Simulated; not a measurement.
# Mn6V3In3Ag2Be4, r2SCAN: a self-consistent calculation at fixed positions

Program: an electronic-structure code (development build), plane waves with its own PAW datasets. The cell is a stack of two films. It was generated, and needn't be a real material.

## Input

Lengths are in Å, energies in eV and positions fractional. Keys for the starting density, mixing and convergence are left out.

```yaml
crystal:
  lattice:
    - [4.392382, 0.03641, 0.029945]
    - [2.227723, 3.863534, 0.01475]
    - [0.102941, -0.000882, 15.390265]
  atoms:
    - { symbol: Mn, position: [0.058538, 0.068313, 0.024069] }
    - { symbol: Mn, position: [0.459422, 0.334205, 0.28201] }
    - { symbol: Mn, position: [0.737183, 0.699927, 0.523123] }
    - { symbol: Mn, position: [0.712125, 0.708725, 0.142626] }
    - { symbol: Mn, position: [0.054584, 0.080588, 0.394228] }
    - { symbol: Mn, position: [0.420015, 0.342051, 0.618266] }
    - { symbol: V, position: [0.43361, 0.373908, 0.088291] }
    - { symbol: V, position: [0.749597, 0.764218, 0.339618] }
    - { symbol: V, position: [0.066762, 0.035875, 0.578556] }
    - { symbol: In, position: [0.107994, 0.073135, 0.209622] }
    - { symbol: In, position: [0.404504, 0.423405, 0.452551] }
    - { symbol: In, position: [0.691375, 0.764437, 0.69274] }
    - { symbol: Ag, position: [0.885862, 0.318768, 0.79885] }
    - { symbol: Ag, position: [0.231213, 0.660811, 0.846208] }
    - { symbol: Be, position: [0.675183, 0.216961, 0.950877] }
    - { symbol: Be, position: [0.249483, 0.182773, 0.937164] }
    - { symbol: Be, position: [0.575219, 0.007898, 0.836438] }
    - { symbol: Be, position: [0.715222, 0.650912, 0.954228] }
kpoints:
  mp_grid: { grid: [5, 5, 2], shift: [0.5, 0.5, 0.0] }
magnetization:
  spin_polarized: false
scf:
  occupations: { method: fermi_dirac }
  lower_state_search: "off"
hamiltonian:
  pseudopotentials: { kind: paw }
  xc: r2scan
basis:
  ecutwfc: 500
```

## Result

- Free energy: -64578.3118 eV per cell, -3587.6840 eV per atom (its zero depends on the PAW datasets)
- Energy extrapolated to zero smearing: -64577.9839 eV per cell
- Valence electrons: 214
- k-points at the start of the run: 26
- Spin: not polarised

Electrons near each atom are the smooth valence density's integral over a sphere (radii in Å: Mn 1.40, V 1.40, In 1.40, Ag 1.40, Be 1.31). The spheres may overlap, only waves up to 11 Å⁻¹ are summed, and the values aren't ionic charges.

| Atom | Electrons |
|---|---|
| Mn 1 | 14.94 |
| Mn 2 | 14.50 |
| Mn 3 | 14.50 |
| Mn 4 | 14.39 |
| Mn 5 | 14.48 |
| Mn 6 | 14.56 |
| V 7 | 12.04 |
| V 8 | 12.06 |
| V 9 | 12.06 |
| In 10 | 11.70 |
| In 11 | 11.80 |
| In 12 | 11.84 |
| Ag 13 | 18.42 |
| Ag 14 | 18.31 |
| Be 15 | 2.91 |
| Be 16 | 3.20 |
| Be 17 | 2.21 |
| Be 18 | 1.93 |

Long-wave Fourier components of the smooth valence density, as its integral over the cell times exp(-iG·r), in electrons:

| h k l | d, Å | Re | Im |
|---|---|---|---|
| 0 0 1 | 15.389 | -14.2 | -4.14 |
| 0 0 2 | 7.695 | -4.66 | -2.30 |
| 0 0 3 | 5.130 | -14.7 | -6.06 |
| 0 0 4 | 3.847 | -17.2 | -33.7 |
| 0 1 0 | 3.845 | -6.38 | -9.01 |
| 1 1 0 | 3.841 | 13.6 | -7.95 |
| 1 0 0 | 3.787 | 4.04 | 2.25 |
| 1 1 1 | 3.737 | 15.8 | -0.15 |
| 0 1 -1 | 3.731 | 4.76 | 11.0 |
| 0 1 1 | 3.730 | -5.92 | -15.7 |
| 1 1 -1 | 3.716 | 9.56 | -14.1 |
| 1 0 1 | 3.687 | 9.70 | 0.26 |
| 1 0 -1 | 3.667 | 8.73 | -19.1 |
| 1 1 2 | 3.453 | 5.88 | 18.4 |

This state isn't known to be the ground state.
